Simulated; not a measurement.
# Ba2Ti2O6, r2SCAN: a self-consistent calculation at fixed positions

Program: an electronic-structure code (development build), plane waves with its own PAW datasets. The cell matches entry 9014627 of the Crystallography Open Database, at 1.045 times its volume per atom.

## Input

Lengths are in Å, energies in eV and positions fractional. Keys for the starting density, mixing and convergence are left out.

```yaml
crystal:
  lattice:
    - [-8.0795738, 0.0, 0.0]
    - [0.0, -2.87766059, 2.88750482]
    - [0.0, 2.87766059, 2.88750482]
  atoms:
    - { symbol: Ba, position: [0.0, 0.0, 0.0] }
    - { symbol: Ba, position: [0.5, 0.0, 0.0] }
    - { symbol: Ti, position: [0.25, 0.5143, 0.5143] }
    - { symbol: Ti, position: [0.75, 0.5143, 0.5143] }
    - { symbol: O, position: [0.0, 0.489, 0.489] }
    - { symbol: O, position: [0.5, 0.489, 0.489] }
    - { symbol: O, position: [0.25, 0.99223, 0.50443] }
    - { symbol: O, position: [0.75, 0.99223, 0.50443] }
    - { symbol: O, position: [0.25, 0.50443, 0.99223] }
    - { symbol: O, position: [0.75, 0.50443, 0.99223] }
kpoints:
  mp_grid: { grid: [3, 5, 5], shift: [0.5, 0.0, 0.0] }
magnetization:
  spin_polarized: true
scf:
  occupations: { method: fermi_dirac }
hamiltonian:
  pseudopotentials: { kind: paw }
  xc: r2scan
basis:
  ecutwfc: 500
```

## Result

- Free energy: -20367.4468 eV per cell, -2036.7447 eV per atom (its zero depends on the PAW datasets)
- Energy extrapolated to zero smearing: -20367.4468 eV per cell
- Valence electrons: 80
- k-points at the start of the run: 18
- Spin: collinear, with every site's spin moment under 0.01 μB

Electrons near each atom are the smooth valence density's integral over a sphere (radii in Å: Ba 1.40, Ti 1.40, O 0.95). The spheres may overlap, only waves up to 11 Å⁻¹ are summed, and the values aren't ionic charges.

| Atom | Electrons |
|---|---|
| Ba 1 | 7.40 |
| Ba 2 | 7.40 |
| Ti 3 | 11.46 |
| Ti 4 | 11.46 |
| O 5 | 5.71 |
| O 6 | 5.71 |
| O 7 | 5.71 |
| O 8 | 5.71 |
| O 9 | 5.71 |
| O 10 | 5.71 |

Long-wave Fourier components of the smooth valence density, as its integral over the cell times exp(-iG·r), in electrons:

| h k l | d, Å | Re | Im |
|---|---|---|---|
| 0 0 1 | 4.077 | -17.0 | 1.67 |
| 0 1 0 | 4.077 | -17.0 | 1.67 |
| 2 0 0 | 4.040 | -17.0 | 0.00 |
| 0 1 1 | 2.888 | 11.0 | -1.69 |
| 0 1 -1 | 2.878 | 11.3 | 0.00 |
| 2 0 1 | 2.869 | 11.1 | -2.56 |
| 2 0 -1 | 2.869 | 11.1 | 2.56 |
| 2 1 0 | 2.869 | 11.1 | -2.56 |
| 2 -1 0 | 2.869 | 11.1 | 2.56 |
| 2 1 1 | 2.349 | 14.7 | 3.45 |
| 2 -1 -1 | 2.349 | 14.7 | -3.45 |
| 2 1 -1 | 2.344 | 14.5 | 0.00 |
| 2 -1 1 | 2.344 | 14.5 | 0.00 |
| 0 0 2 | 2.038 | 30.3 | -0.58 |

This state isn't known to be the ground state.
